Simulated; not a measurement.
# Re8Sc4, PBE: a self-consistent calculation at fixed positions

Program: an electronic-structure code (development build), plane waves with its own PAW datasets. The cell is disordered. It was generated, and needn't be a real material.

## Input

Lengths are in Å, energies in eV and positions fractional. Keys for the starting density, mixing and convergence are left out.

```yaml
crystal:
  lattice:
    - [6.992886, -0.151467, 1.281304]
    - [-0.33048, 5.391837, 0.867934]
    - [0.033168, 0.948332, 5.895336]
  atoms:
    - { symbol: Re, position: [0.130974, 0.117987, 0.832657] }
    - { symbol: Re, position: [0.325614, 0.291162, 0.413854] }
    - { symbol: Sc, position: [0.036049, 0.289891, 0.199649] }
    - { symbol: Sc, position: [0.589396, 0.938182, 0.137978] }
    - { symbol: Sc, position: [0.610279, 0.598131, 0.573416] }
    - { symbol: Sc, position: [0.87984, 0.919423, 0.645686] }
    - { symbol: Re, position: [0.392224, 0.318055, 0.97533] }
    - { symbol: Re, position: [0.907059, 0.732439, 0.111792] }
    - { symbol: Re, position: [0.675676, 0.246448, 0.371605] }
    - { symbol: Re, position: [0.17798, 0.64539, 0.736651] }
    - { symbol: Re, position: [0.457618, 0.945613, 0.756333] }
    - { symbol: Re, position: [0.192249, 0.85287, 0.283407] }
kpoints:
  mp_grid: { grid: [3, 4, 3], shift: [0.0, 0.0, 0.0] }
magnetization:
  spin_polarized: false
scf:
  occupations: { method: cold, width: 0.187 }
  lower_state_search: "off"
hamiltonian:
  pseudopotentials: { kind: paw }
  xc: pbe
basis:
  ecutwfc: 420
```

## Result

- Free energy: -95477.4740 eV per cell, -7956.4562 eV per atom (its zero depends on the PAW datasets)
- Energy extrapolated to zero smearing: -95477.4755 eV per cell
- Valence electrons: 164
- k-points at the start of the run: 19
- Spin: not polarised

Electrons near each atom are the smooth valence density's integral over a sphere (radii in Å: Re 1.40, Sc 1.40). The spheres may overlap, only waves up to 11 Å⁻¹ are summed, and the values aren't ionic charges.

| Atom | Electrons |
|---|---|
| Re 1 | 14.17 |
| Re 2 | 13.88 |
| Sc 3 | 10.34 |
| Sc 4 | 10.09 |
| Sc 5 | 9.99 |
| Sc 6 | 10.00 |
| Re 7 | 14.01 |
| Re 8 | 13.88 |
| Re 9 | 13.96 |
| Re 10 | 13.81 |
| Re 11 | 13.96 |
| Re 12 | 13.76 |

Long-wave Fourier components of the smooth valence density, as its integral over the cell times exp(-iG·r), in electrons:

| h k l | d, Å | Re | Im |
|---|---|---|---|
| 1 0 0 | 6.948 | -3.70 | -22.6 |
| 0 0 1 | 5.549 | 0.65 | -2.43 |
| 0 1 0 | 5.162 | 17.6 | -3.52 |
| 1 0 1 | 4.853 | 21.3 | -13.0 |
| 0 1 1 | 4.607 | -6.51 | 6.78 |
| 1 -1 0 | 4.394 | 10.1 | -13.0 |
| 1 1 1 | 3.967 | -14.1 | 1.68 |
| 1 0 -1 | 3.955 | -3.08 | -2.79 |
| 1 1 0 | 3.931 | -8.48 | 14.4 |
| 1 -1 -1 | 3.724 | 12.0 | -6.07 |
| 2 0 0 | 3.474 | 0.50 | -9.95 |
| 0 1 -1 | 3.281 | 15.7 | -2.12 |
| 2 0 1 | 3.264 | 13.9 | 13.9 |
| 1 -1 1 | 3.220 | -5.59 | 6.48 |

This state isn't known to be the ground state.
